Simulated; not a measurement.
# Rb4N, PBE: a self-consistent calculation at fixed positions

Program: an electronic-structure code (development build), plane waves with its own PAW datasets. The cell is a known structure type with other elements put in, then strained and with its atoms displaced. It was generated, and needn't be a real material.

## Input

Lengths are in Å, energies in eV and positions fractional. Keys for the starting density, mixing and convergence are left out.

```yaml
crystal:
  lattice:
    - [5.677712, -0.008967, 0.073328]
    - [-0.008967, 5.604845, 0.039907]
    - [0.073328, 0.039907, 5.589114]
  atoms:
    - { symbol: Rb, position: [0.286003, 0.237126, 0.262056] }
    - { symbol: Rb, position: [0.279372, 0.747948, 0.749032] }
    - { symbol: Rb, position: [0.758091, 0.733371, 0.279895] }
    - { symbol: Rb, position: [0.739422, 0.320335, 0.756992] }
    - { symbol: "N", position: [0.01453, 0.998057, 0.985989] }
kpoints:
  mp_grid: { grid: [3, 3, 3], shift: [0.0, 0.0, 0.0] }
magnetization:
  spin_polarized: false
scf:
  occupations: { method: gaussian, width: 0.2119 }
  lower_state_search: "off"
hamiltonian:
  pseudopotentials: { kind: paw }
  xc: pbe
basis:
  ecutwfc: 420
```

## Result

- Free energy: -13449.7406 eV per cell, -2689.9481 eV per atom (its zero depends on the PAW datasets)
- Energy extrapolated to zero smearing: -13449.7086 eV per cell
- Valence electrons: 41
- k-points at the start of the run: 14
- Spin: not polarised

Electrons near each atom are the smooth valence density's integral over a sphere (radii in Å: Rb 1.40, N 1.02). The spheres may overlap, only waves up to 11 Å⁻¹ are summed, and the values aren't ionic charges.

| Atom | Electrons |
|---|---|
| Rb 1 | 7.52 |
| Rb 2 | 7.55 |
| Rb 3 | 7.52 |
| Rb 4 | 7.50 |
| N 5 | 4.51 |

Long-wave Fourier components of the smooth valence density, as its integral over the cell times exp(-iG·r), in electrons:

| h k l | d, Å | Re | Im |
|---|---|---|---|
| 1 0 0 | 5.676 | 1.98 | -0.19 |
| 0 1 0 | 5.604 | 1.73 | 0.71 |
| 0 0 1 | 5.587 | 3.33 | 0.56 |
| 1 0 1 | 4.035 | 4.45 | -0.79 |
| 1 -1 0 | 3.995 | 4.90 | -4.53 |
| 0 1 1 | 3.986 | 3.69 | -2.76 |
| 1 1 0 | 3.981 | 3.99 | -2.81 |
| 1 0 -1 | 3.931 | 4.35 | -0.67 |
| 0 1 -1 | 3.929 | 4.98 | 1.09 |
| 1 1 1 | 3.287 | 8.03 | 17.9 |
| 1 -1 1 | 3.262 | 1.57 | -17.1 |
| 1 -1 -1 | 3.237 | 3.07 | 16.4 |
| 1 1 -1 | 3.200 | 2.09 | -18.0 |
| 2 0 0 | 2.838 | -11.6 | 2.40 |

This state isn't known to be the ground state.
